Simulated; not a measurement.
# F6NiCu, PBE: a self-consistent calculation at fixed positions

Program: an electronic-structure code (development build), plane waves with its own PAW datasets. The cell is a known structure type with other elements put in, at an estimated volume. It was generated, and needn't be a real material.

## Input

Lengths are in Å, energies in eV and positions fractional. Keys for the starting density, mixing and convergence are left out.

```yaml
crystal:
  lattice:
    - [2.85711513, 1.43089945, 4.05587925]
    - [-2.15117125, 4.34684173, 0.0]
    - [-2.37101232, 1.43089945, 4.05587925]
  atoms:
    - { symbol: F, position: [0.748, 0.247, 0.123] }
    - { symbol: F, position: [0.252, 0.753, 0.877] }
    - { symbol: F, position: [0.737, 0.61, 0.529] }
    - { symbol: F, position: [0.263, 0.39, 0.471] }
    - { symbol: Ni, position: [0.5, 0.5, 0.0], spin: 2, spin_axis: [0.55334, 0.27712, 0.7855] }
    - { symbol: Cu, position: [0.0, 0.0, 0.0], spin: 1, spin_axis: [0.55334, 0.27712, 0.7855] }
    - { symbol: F, position: [0.25, 0.133, 0.114] }
    - { symbol: F, position: [0.75, 0.867, 0.886] }
kpoints:
  mp_grid: { grid: [4, 5, 5], shift: [0.0, 0.5, 0.5] }
magnetization:
  noncollinear: true
  spin_orbit: false
scf:
  occupations: { method: gaussian, width: 0.0352 }
hamiltonian:
  pseudopotentials: { kind: paw }
  xc: pbe
basis:
  ecutwfc: 420
```

## Result

The moments were held by a constraint that the input above leaves out: spin_locking {"lock_directions": true}.

- Free energy: -17310.1051 eV per cell, -2163.7631 eV per atom (its zero depends on the PAW datasets)
- Energy extrapolated to zero smearing: -17310.1041 eV per cell
- Valence electrons: 79
- k-points at the start of the run: 51
- Spin: spinor wavefunctions
- Total spin moment of the cell: about (0.6, 0.3, 0.8) μB

Electrons near each atom are the smooth valence density's integral over a sphere (radii in Å: F 0.96, Ni 1.38, Cu 1.40). The spheres may overlap, only waves up to 11 Å⁻¹ are summed, and the values aren't ionic charges. The spin moments are the program's own, under a smooth weight round each atom that overlaps its neighbours', so an atom can show some of a neighbour's spin and they needn't add up to the total.

| Atom | Electrons | Spin moment (x, y, z), μB |
|---|---|---|
| F 1 | 6.69 | 0.05, 0.03, 0.07 |
| F 2 | 6.69 | 0.05, 0.03, 0.07 |
| F 3 | 6.67 | 0.03, 0.01, 0.04 |
| F 4 | 6.67 | 0.03, 0.01, 0.04 |
| Ni 5 | 18.67 | 0.01, 0.00, 0.01 |
| Cu 6 | 19.44 | 0.38, 0.19, 0.54 |
| F 7 | 6.69 | 0.05, 0.03, 0.07 |
| F 8 | 6.69 | 0.05, 0.03, 0.07 |

Long-wave Fourier components of the smooth valence density, as its integral over the cell times exp(-iG·r), in electrons:

| h k l | d, Å | Re | Im |
|---|---|---|---|
| 1 0 0 | 4.398 | -0.17 | 0.00 |
| 1 0 1 | 4.056 | 0.18 | 0.00 |
| 0 1 1 | 4.001 | 0.76 | 0.00 |
| 0 0 1 | 3.681 | 35.4 | 0.00 |
| 1 1 1 | 3.529 | 34.5 | 0.00 |
| 1 -1 0 | 3.527 | 34.4 | 0.00 |
| 1 1 0 | 2.654 | 22.8 | 0.00 |
| 1 -1 -1 | 2.599 | 20.3 | 0.00 |
| 2 0 1 | 2.572 | 20.7 | 0.00 |
| 1 -1 1 | 2.498 | 14.1 | 0.00 |
| 1 1 2 | 2.453 | 10.2 | 0.00 |
| 0 2 1 | 2.424 | 10.8 | 0.00 |
| 1 0 -1 | 2.293 | 2.89 | 0.00 |
| 0 1 -1 | 2.213 | 23.5 | 0.00 |
